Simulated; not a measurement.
# B2Ir3Er, PBE: a self-consistent calculation at fixed positions

Program: an electronic-structure code (development build), plane waves with its own PAW datasets. The cell matches entry 1510668 of the Crystallography Open Database, at 0.990 times its volume per atom.

## Input

Lengths are in Å, energies in eV and positions fractional. Keys for the starting density, mixing and convergence are left out.

```yaml
crystal:
  lattice:
    - [5.391342, 0.0, 0.0]
    - [2.695671, -4.674191, 0.0]
    - [0.064728, 0.0, -3.090199]
  atoms:
    - { symbol: B, position: [0.333, 0.334, 0.0] }
    - { symbol: B, position: [0.667, 0.666, 0.0] }
    - { symbol: Ir, position: [0.5, 0.5, 0.5] }
    - { symbol: Ir, position: [0.0, 0.5, 0.5] }
    - { symbol: Ir, position: [0.5, 0.0, 0.5] }
    - { symbol: Er, position: [0.0, 0.0, 0.0] }
kpoints:
  mp_grid: { grid: [4, 4, 6], shift: [0.0, 0.0, 0.0] }
magnetization:
  spin_polarized: false
scf:
  occupations: { method: fermi_dirac }
  lower_state_search: "off"
hamiltonian:
  pseudopotentials: { kind: paw }
  xc: pbe
basis:
  ecutwfc: 420
```

## Result

- Free energy: -48207.3262 eV per cell, -8034.5544 eV per atom (its zero depends on the PAW datasets)
- Energy extrapolated to zero smearing: -48207.0153 eV per cell
- Valence electrons: 79
- k-points at the start of the run: 34
- Spin: not polarised

Electrons near each atom are the smooth valence density's integral over a sphere (radii in Å: B 1.15, Ir 1.40, Er 1.40). The spheres may overlap, only waves up to 11 Å⁻¹ are summed, and the values aren't ionic charges.

| Atom | Electrons |
|---|---|
| B 1 | 3.27 |
| B 2 | 3.27 |
| Ir 3 | 16.42 |
| Ir 4 | 16.42 |
| Ir 5 | 16.41 |
| Er 6 | 20.11 |

Long-wave Fourier components of the smooth valence density, as its integral over the cell times exp(-iG·r), in electrons:

| h k l | d, Å | Re | Im |
|---|---|---|---|
| 0 1 0 | 4.674 | 2.47 | 0.00 |
| 1 0 0 | 4.670 | 2.49 | 0.00 |
| 1 1 0 | 4.670 | 2.49 | 0.00 |
| 0 0 1 | 3.090 | -13.0 | 0.00 |
| 1 2 0 | 2.698 | 6.67 | 0.00 |
| 1 -1 0 | 2.698 | 6.67 | 0.00 |
| 2 1 0 | 2.695 | 6.67 | 0.00 |
| 1 0 1 | 2.599 | 20.5 | 0.00 |
| 1 1 1 | 2.599 | 20.5 | 0.00 |
| 0 1 1 | 2.578 | 20.4 | 0.00 |
| 0 1 -1 | 2.578 | 20.4 | 0.00 |
| 1 0 -1 | 2.556 | 20.2 | 0.00 |
| 1 1 -1 | 2.556 | 20.2 | 0.00 |
| 0 2 0 | 2.337 | 33.1 | 0.00 |

This state isn't known to be the ground state.
